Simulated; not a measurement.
# Cu2Br2, a composed functional: a self-consistent calculation at fixed positions

Program: an electronic-structure code (development build), plane waves with its own PAW datasets. The cell is a known structure type with other elements put in, at an estimated volume. It was generated, and needn't be a real material.

## Input

Lengths are in Å, energies in eV and positions fractional. Keys for the starting density, mixing and convergence are left out.

```yaml
crystal:
  lattice:
    - [3.354418, 0.0, 0.0]
    - [-1.677209, 2.905017, 0.0]
    - [-1.677209, 0.968339, 8.959861]
  atoms:
    - { symbol: Cu, position: [0.2092, 0.7908, 0.6276], spin: 1.0 }
    - { symbol: Cu, position: [0.7908, 0.2092, 0.3724], spin: 1.0 }
    - { symbol: Br, position: [0.3917, 0.6083, 0.1751] }
    - { symbol: Br, position: [0.6083, 0.3917, 0.8249] }
kpoints:
  mp_grid: { grid: [4, 4, 1], shift: [0, 0, 0] }
magnetization:
  spin_polarized: true
scf:
  occupations: { method: fermi_dirac }
hamiltonian:
  pseudopotentials: { kind: paw }
  xc:
    exchange: hjs_pbesol
    correlation: pbesol
    exx: { coeff: 0.251, omega: 0.268 }
basis:
  ecutwfc: 420
```

## Result

The hybrid ran on the mesh above. Its free energy and density were then corrected to a 6×6×2 mesh, by adding the change that a PBEsol run showed between the two meshes.

- Free energy: -18698.5782 eV per cell, -4674.6446 eV per atom (its zero depends on the PAW datasets)
- Valence electrons: 52
- k-points at the start of the run: 7
- Spin: collinear, with every site's spin moment under 0.01 μB

Electrons near each atom are the smooth valence density's integral over a sphere (radii in Å: Cu 1.40, Br 1.40). The spheres may overlap, only waves up to 11 Å⁻¹ are summed, and the values aren't ionic charges.

| Atom | Electrons |
|---|---|
| Cu 1 | 18.12 |
| Cu 2 | 18.12 |
| Br 3 | 6.08 |
| Br 4 | 6.08 |

Long-wave Fourier components of the smooth valence density, as the integral over the cell of the density times exp(-iG·r), in electrons:

| h k l | d, Å | Re | Im |
|---|---|---|---|
| 0 0 1 | 8.960 | -19.7 | 0.00 |
| 0 0 2 | 4.480 | -6.68 | 0.00 |
| 0 0 3 | 2.987 | 16.0 | 0.00 |
| 0 1 0 | 2.888 | 3.21 | 0.00 |
| 1 0 0 | 2.888 | 3.21 | 0.00 |
| 1 -1 -1 | 2.888 | 3.21 | 0.00 |
| 1 0 -1 | 2.839 | -23.7 | 0.00 |
| 0 1 1 | 2.839 | -23.7 | 0.00 |
| 1 -1 0 | 2.839 | -23.7 | 0.00 |
| 1 0 1 | 2.667 | 10.3 | 0.00 |
| 0 1 -1 | 2.667 | 10.3 | 0.00 |
| 1 -1 -2 | 2.667 | 10.4 | 0.00 |
| 1 0 -2 | 2.556 | 29.6 | 0.00 |
| 0 1 2 | 2.556 | 29.6 | 0.00 |

This state isn't known to be the ground state.
